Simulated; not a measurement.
# Ni2Si2, r2SCAN: a self-consistent calculation at fixed positions

Program: an electronic-structure code (development build), plane waves with its own PAW datasets. The cell is strained, with displaced atoms. It was generated, and needn't be a real material.

## Input

Lengths are in Å, energies in eV and positions fractional. Keys for the starting density, mixing and convergence are left out.

```yaml
crystal:
  lattice:
    - [3.254047, -0.107901, -0.102373]
    - [-0.099764, 3.102672, -0.002129]
    - [-0.146914, -0.003305, 4.697118]
  atoms:
    - { symbol: Ni, position: [0.260518, 0.244387, 0.368023] }
    - { symbol: Ni, position: [0.748321, 0.776863, 0.635661] }
    - { symbol: Si, position: [0.196119, 0.267131, 0.818369] }
    - { symbol: Si, position: [0.722101, 0.715979, 0.132959] }
kpoints:
  mp_grid: { grid: [6, 6, 4], shift: [0.5, 0.0, 0.5] }
magnetization:
  spin_polarized: false
scf:
  occupations: { method: fermi_dirac }
  lower_state_search: "off"
hamiltonian:
  pseudopotentials: { kind: paw }
  xc: r2scan
basis:
  ecutwfc: 500
```

## Result

- Free energy: -12969.7494 eV per cell, -3242.4373 eV per atom (its zero depends on the PAW datasets)
- Energy extrapolated to zero smearing: -12969.7289 eV per cell
- Valence electrons: 44
- k-points at the start of the run: 72
- Spin: not polarised

Electrons near each atom are the smooth valence density's integral over a sphere (radii in Å: Ni 1.38, Si 1.40). The spheres may overlap, only waves up to 11 Å⁻¹ are summed, and the values aren't ionic charges.

| Atom | Electrons |
|---|---|
| Ni 1 | 18.16 |
| Ni 2 | 18.30 |
| Si 3 | 3.94 |
| Si 4 | 3.64 |

Long-wave Fourier components of the smooth valence density, as its integral over the cell times exp(-iG·r), in electrons:

| h k l | d, Å | Re | Im |
|---|---|---|---|
| 0 0 1 | 4.690 | -18.7 | 0.67 |
| 1 0 0 | 3.244 | -0.85 | 0.07 |
| 0 1 0 | 3.098 | 2.44 | -0.23 |
| 1 0 -1 | 2.750 | 18.9 | -0.47 |
| 1 0 1 | 2.593 | -17.2 | 1.22 |
| 0 1 -1 | 2.590 | 15.9 | -0.82 |
| 0 1 1 | 2.579 | -19.5 | 1.83 |
| 0 0 2 | 2.345 | -2.96 | -0.02 |
| 1 -1 0 | 2.317 | 23.9 | 1.04 |
| 1 1 0 | 2.171 | -22.5 | 2.03 |
| 1 -1 -1 | 2.113 | -12.0 | -0.63 |
| 1 -1 1 | 2.044 | -16.2 | -0.40 |
| 1 1 -1 | 2.005 | 14.9 | -1.22 |
| 1 0 -2 | 1.960 | -20.2 | 0.08 |

This state isn't known to be the ground state.
